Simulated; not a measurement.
# Mn2Bi2, a composed functional: a self-consistent calculation at fixed positions

Program: an electronic-structure code (development build), plane waves with its own PAW datasets. The cell is strained, with displaced atoms. It was generated, and needn't be a real material.

## Input

Lengths are in Å, energies in eV and positions fractional. Keys for the starting density, mixing and convergence are left out.

```yaml
crystal:
  lattice:
    - [4.314846, -0.037728, 0.007859]
    - [-2.190096, 3.687359, 0.024749]
    - [0.011186, 0.047132, 6.125699]
  atoms:
    - { symbol: Mn, position: [0.016454, 0.986407, 0.999371] }
    - { symbol: Mn, position: [0.03766, 0.00224, 0.492195] }
    - { symbol: Bi, position: [0.326667, 0.632841, 0.248772] }
    - { symbol: Bi, position: [0.671712, 0.346541, 0.758466] }
kpoints:
  mp_grid: { grid: [5, 5, 3], shift: [0.0, 0.0, 0.5] }
magnetization:
  spin_polarized: false
scf:
  occupations: { method: gaussian, width: 0.2872 }
  lower_state_search: "off"
hamiltonian:
  pseudopotentials: { kind: paw }
  xc: { exchange: { slater: 0.7, b88: 0.3 }, correlation: lyp }
basis:
  ecutwfc: 420
```

## Result

- Free energy: -31896.7374 eV per cell, -7974.1843 eV per atom (its zero depends on the PAW datasets)
- Energy extrapolated to zero smearing: -31896.4755 eV per cell
- Valence electrons: 60
- k-points at the start of the run: 38
- Spin: not polarised

Electrons near each atom are the smooth valence density's integral over a sphere (radii in Å: Mn 1.40, Bi 1.40). The spheres may overlap, only waves up to 11 Å⁻¹ are summed, and the values aren't ionic charges.

| Atom | Electrons |
|---|---|
| Mn 1 | 14.21 |
| Mn 2 | 14.18 |
| Bi 3 | 12.86 |
| Bi 4 | 12.85 |

Long-wave Fourier components of the smooth valence density, as the integral over the cell of the density times exp(-iG·r), in electrons:

| h k l | d, Å | Re | Im |
|---|---|---|---|
| 0 0 1 | 6.125 | 0.78 | -0.63 |
| 1 -1 0 | 3.748 | 15.1 | -4.32 |
| 1 0 0 | 3.690 | 13.9 | -3.99 |
| 0 1 0 | 3.668 | 11.3 | 0.05 |
| 1 -1 -1 | 3.204 | -15.4 | 1.41 |
| 1 -1 1 | 3.190 | 15.1 | -1.37 |
| 1 0 1 | 3.177 | -14.8 | 1.21 |
| 0 1 1 | 3.168 | 12.6 | 1.12 |
| 1 0 -1 | 3.146 | 14.7 | 2.29 |
| 0 1 -1 | 3.125 | -13.1 | 0.41 |
| 0 0 2 | 3.063 | 4.88 | 1.86 |
| 1 -1 -2 | 2.377 | 20.9 | -4.56 |
| 1 0 2 | 2.370 | 22.1 | -2.23 |
| 0 1 2 | 2.369 | 25.1 | 1.69 |

This state isn't known to be the ground state. Spin polarisation was switched off, and a magnetic state may lie much lower.
